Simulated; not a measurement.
# Mn2P4Cs4, PBEsol: a self-consistent calculation at fixed positions

Program: an electronic-structure code (development build), plane waves with its own PAW datasets. The cell is a known structure type with other elements put in, at an estimated volume. It was generated, and needn't be a real material.

## Input

Lengths are in Å, energies in eV and positions fractional. Keys for the starting density, mixing and convergence are left out.

```yaml
crystal:
  lattice:
    - [0.0, 0.0, 6.366667]
    - [7.228701, 0.0, 0.0]
    - [3.61435, 6.821497, -3.183334]
  atoms:
    - { symbol: Mn, position: [0.25, 0.0, 0.0] }
    - { symbol: Mn, position: [0.75, 0.0, 0.0] }
    - { symbol: P, position: [0.90209, 0.27841, 0.80418] }
    - { symbol: P, position: [0.09791, 0.72159, 0.19582] }
    - { symbol: P, position: [0.59791, 0.08259, 0.19582] }
    - { symbol: P, position: [0.40209, 0.91741, 0.80418] }
    - { symbol: Cs, position: [0.14886, 0.19093, 0.29772] }
    - { symbol: Cs, position: [0.85114, 0.80907, 0.70228] }
    - { symbol: Cs, position: [0.35114, 0.48865, 0.70228] }
    - { symbol: Cs, position: [0.64886, 0.51135, 0.29772] }
kpoints:
  mp_grid: { grid: [3, 3, 3], shift: [0.0, 0.0, 0.0] }
magnetization:
  spin_polarized: false
scf:
  occupations: { method: gaussian, width: 0.0336 }
  lower_state_search: "off"
hamiltonian:
  pseudopotentials: { kind: paw }
  xc: pbesol
basis:
  ecutwfc: 420
```

## Result

- Free energy: -33041.7735 eV per cell, -3304.1773 eV per atom (its zero depends on the PAW datasets)
- Energy extrapolated to zero smearing: -33041.7696 eV per cell
- Valence electrons: 86
- k-points at the start of the run: 8
- Spin: not polarised

Electrons near each atom are the smooth valence density's integral over a sphere (radii in Å: Mn 1.40, P 1.39, Cs 1.40). The spheres may overlap, only waves up to 11 Å⁻¹ are summed, and the values aren't ionic charges.

| Atom | Electrons |
|---|---|
| Mn 1 | 14.36 |
| Mn 2 | 14.36 |
| P 3 | 4.32 |
| P 4 | 4.32 |
| P 5 | 4.32 |
| P 6 | 4.32 |
| Cs 7 | 6.70 |
| Cs 8 | 6.70 |
| Cs 9 | 6.70 |
| Cs 10 | 6.70 |

Long-wave Fourier components of the smooth valence density, as its integral over the cell times exp(-iG·r), in electrons:

| h k l | d, Å | Re | Im |
|---|---|---|---|
| 0 0 1 | 6.822 | 25.1 | 0.00 |
| 0 1 0 | 6.388 | 24.5 | 0.00 |
| 0 1 1 | 6.388 | 24.5 | 0.00 |
| 1 1 1 | 3.913 | -5.07 | 0.00 |
| 1 -1 -2 | 3.913 | -5.07 | 0.00 |
| 1 1 -1 | 3.913 | 5.07 | 0.00 |
| 1 -1 0 | 3.913 | 5.07 | 0.00 |
| 0 1 2 | 3.849 | 31.2 | 0.00 |
| 0 1 -1 | 3.849 | 31.2 | 0.00 |
| 0 2 1 | 3.614 | 9.30 | 0.00 |
| 0 0 2 | 3.411 | 2.57 | 0.00 |
| 0 2 0 | 3.194 | 21.2 | 0.00 |
| 0 2 2 | 3.194 | 21.2 | 0.00 |
| 2 0 -1 | 3.183 | -0.02 | 0.00 |

This state isn't known to be the ground state.
